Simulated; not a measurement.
# Te5Zr6, B3LYP: a self-consistent calculation at fixed positions

Program: an electronic-structure code (development build), plane waves with its own PAW datasets. The system is an isolated atom, molecule or cluster in a periodic box.

## Input

Lengths are in Å, energies in eV and positions fractional. Keys for the starting density, mixing and convergence are left out.

```yaml
crystal:
  lattice:
    - [13.760419, 0.0, 0.0]
    - [0.0, 15.806552, 0.0]
    - [0.0, 0.0, 14.039591]
  atoms:
    - { symbol: Te, position: [0.493705308, 0.503837646, 0.505231273] }
    - { symbol: Zr, position: [0.377711482, 0.374505502, 0.573910556] }
    - { symbol: Zr, position: [0.50560196, 0.586541961, 0.345365751] }
    - { symbol: Zr, position: [0.512372399, 0.548066843, 0.686389363] }
    - { symbol: Zr, position: [0.680026813, 0.535270934, 0.541457747] }
    - { symbol: Te, position: [0.360061628, 0.326950916, 0.388122383] }
    - { symbol: Te, position: [0.537029505, 0.278553159, 0.582954444] }
    - { symbol: Zr, position: [0.333645295, 0.599136815, 0.489903647] }
    - { symbol: Zr, position: [0.548703578, 0.359798542, 0.415594125] }
    - { symbol: Te, position: [0.451566664, 0.721446841, 0.430076603] }
    - { symbol: Te, position: [0.319973187, 0.547915149, 0.313610637] }
kpoints:
  mp_grid: { grid: [1, 1, 1], shift: [0, 0, 0] }
magnetization:
  spin_polarized: false
scf:
  occupations: { method: fermi_dirac }
hamiltonian:
  pseudopotentials: { kind: paw }
  xc: b3lyp
basis:
  ecutwfc: 420
```

## Result

- Free energy: -60135.7844 eV per cell, -5466.8895 eV per atom (its zero depends on the PAW datasets)
- Valence electrons: 152
- k-points at the start of the run: 1
- Spin: not polarised

Electrons near each atom are the smooth valence density's integral over a sphere (radii in Å: Te 1.40, Zr 1.40). The spheres may overlap, only waves up to 11 Å⁻¹ are summed, and the values aren't ionic charges.

| Atom | Electrons |
|---|---|
| Te 1 | 14.69 |
| Zr 2 | 10.05 |
| Zr 3 | 10.26 |
| Zr 4 | 9.93 |
| Zr 5 | 9.92 |
| Te 6 | 14.27 |
| Te 7 | 14.27 |
| Zr 8 | 10.19 |
| Zr 9 | 10.09 |
| Te 10 | 14.32 |
| Te 11 | 14.31 |

Long-wave Fourier components of the smooth valence density, as its integral over the cell times exp(-iG·r), in electrons:

| h k l | d, Å | Re | Im |
|---|---|---|---|
| 0 1 0 | 15.807 | -101 | -7.35 |
| 0 0 1 | 14.040 | -115 | -20.2 |
| 1 0 0 | 13.760 | -115 | -30.6 |
| 0 1 1 | 10.497 | 83.3 | 22.0 |
| 0 1 -1 | 10.497 | 63.2 | -4.64 |
| 1 1 0 | 10.379 | 74.4 | 26.7 |
| 1 -1 0 | 10.379 | 71.0 | 12.6 |
| 1 0 1 | 9.827 | 65.2 | 29.2 |
| 1 0 -1 | 9.827 | 111 | 8.91 |
| 1 1 1 | 8.346 | -48.1 | -25.9 |
| 1 1 -1 | 8.346 | -61.2 | -11.1 |
| 1 -1 1 | 8.346 | -26.8 | -6.50 |
| 1 -1 -1 | 8.346 | -77.7 | 1.60 |
| 0 2 0 | 7.903 | 15.6 | -5.63 |

This state isn't known to be the ground state.
